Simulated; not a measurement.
# Gd2Ru4B2C2, PBE: a self-consistent calculation at fixed positions

Program: an electronic-structure code (development build), plane waves with its own PAW datasets. The cell is a known structure type with other elements put in, then strained and with its atoms displaced. It was generated, and needn't be a real material.

## Input

Lengths are in Å, energies in eV and positions fractional. Keys for the starting density, mixing and convergence are left out.

```yaml
crystal:
  lattice:
    - [3.672558, 0.001387, -0.00096]
    - [1.834275, -5.304659, -0.002802]
    - [0.001793, -0.003003, -6.868201]
  atoms:
    - { symbol: Gd, position: [0.113218, 0.878007, 0.755758] }
    - { symbol: Gd, position: [0.957179, 0.05126, 0.250241] }
    - { symbol: Ru, position: [0.653602, 0.664866, 0.444789] }
    - { symbol: Ru, position: [0.332714, 0.34642, 0.90441] }
    - { symbol: Ru, position: [0.309097, 0.343795, 0.569975] }
    - { symbol: Ru, position: [0.666864, 0.65545, 0.055372] }
    - { symbol: B, position: [0.754813, 0.43793, 0.773445] }
    - { symbol: B, position: [0.164273, 0.577935, 0.226981] }
    - { symbol: C, position: [0.494764, 0.979899, 0.989504] }
    - { symbol: C, position: [0.508278, 0.000129, 0.515568] }
kpoints:
  mp_grid: { grid: [5, 4, 3], shift: [0.0, 0.5, 0.5] }
magnetization:
  spin_polarized: false
scf:
  occupations: { method: fermi_dirac }
  lower_state_search: "off"
hamiltonian:
  pseudopotentials: { kind: paw }
  xc: pbe
basis:
  ecutwfc: 420
```

## Result

- Free energy: -42980.0636 eV per cell, -4298.0064 eV per atom (its zero depends on the PAW datasets)
- Energy extrapolated to zero smearing: -42979.2609 eV per cell
- Valence electrons: 114
- k-points at the start of the run: 30
- Spin: not polarised

Electrons near each atom are the smooth valence density's integral over a sphere (radii in Å: Gd 1.40, Ru 1.40, B 1.15, C 1.06). The spheres may overlap, only waves up to 11 Å⁻¹ are summed, and the values aren't ionic charges.

| Atom | Electrons |
|---|---|
| Gd 1 | 16.11 |
| Gd 2 | 15.99 |
| Ru 3 | 15.58 |
| Ru 4 | 15.78 |
| Ru 5 | 15.69 |
| Ru 6 | 15.90 |
| B 7 | 3.05 |
| B 8 | 2.78 |
| C 9 | 4.11 |
| C 10 | 4.13 |

Long-wave Fourier components of the smooth valence density, as its integral over the cell times exp(-iG·r), in electrons:

| h k l | d, Å | Re | Im |
|---|---|---|---|
| 0 0 1 | 6.868 | 0.17 | 5.05 |
| 0 1 0 | 5.305 | -2.35 | 6.74 |
| 0 1 1 | 4.200 | 4.90 | -3.72 |
| 0 1 -1 | 4.197 | -5.70 | 6.30 |
| 1 0 0 | 3.471 | -5.08 | -5.52 |
| 1 1 0 | 3.470 | -1.43 | -1.08 |
| 0 0 2 | 3.434 | 5.93 | 2.49 |
| 1 0 1 | 3.098 | 22.0 | -2.87 |
| 1 1 1 | 3.098 | -11.1 | -2.09 |
| 1 0 -1 | 3.098 | -21.6 | 5.33 |
| 1 1 -1 | 3.096 | 14.8 | 1.41 |
| 0 1 2 | 2.884 | -22.3 | 0.45 |
| 0 1 -2 | 2.882 | -23.9 | 1.02 |
| 0 2 0 | 2.653 | -0.51 | 4.62 |

This state isn't known to be the ground state.
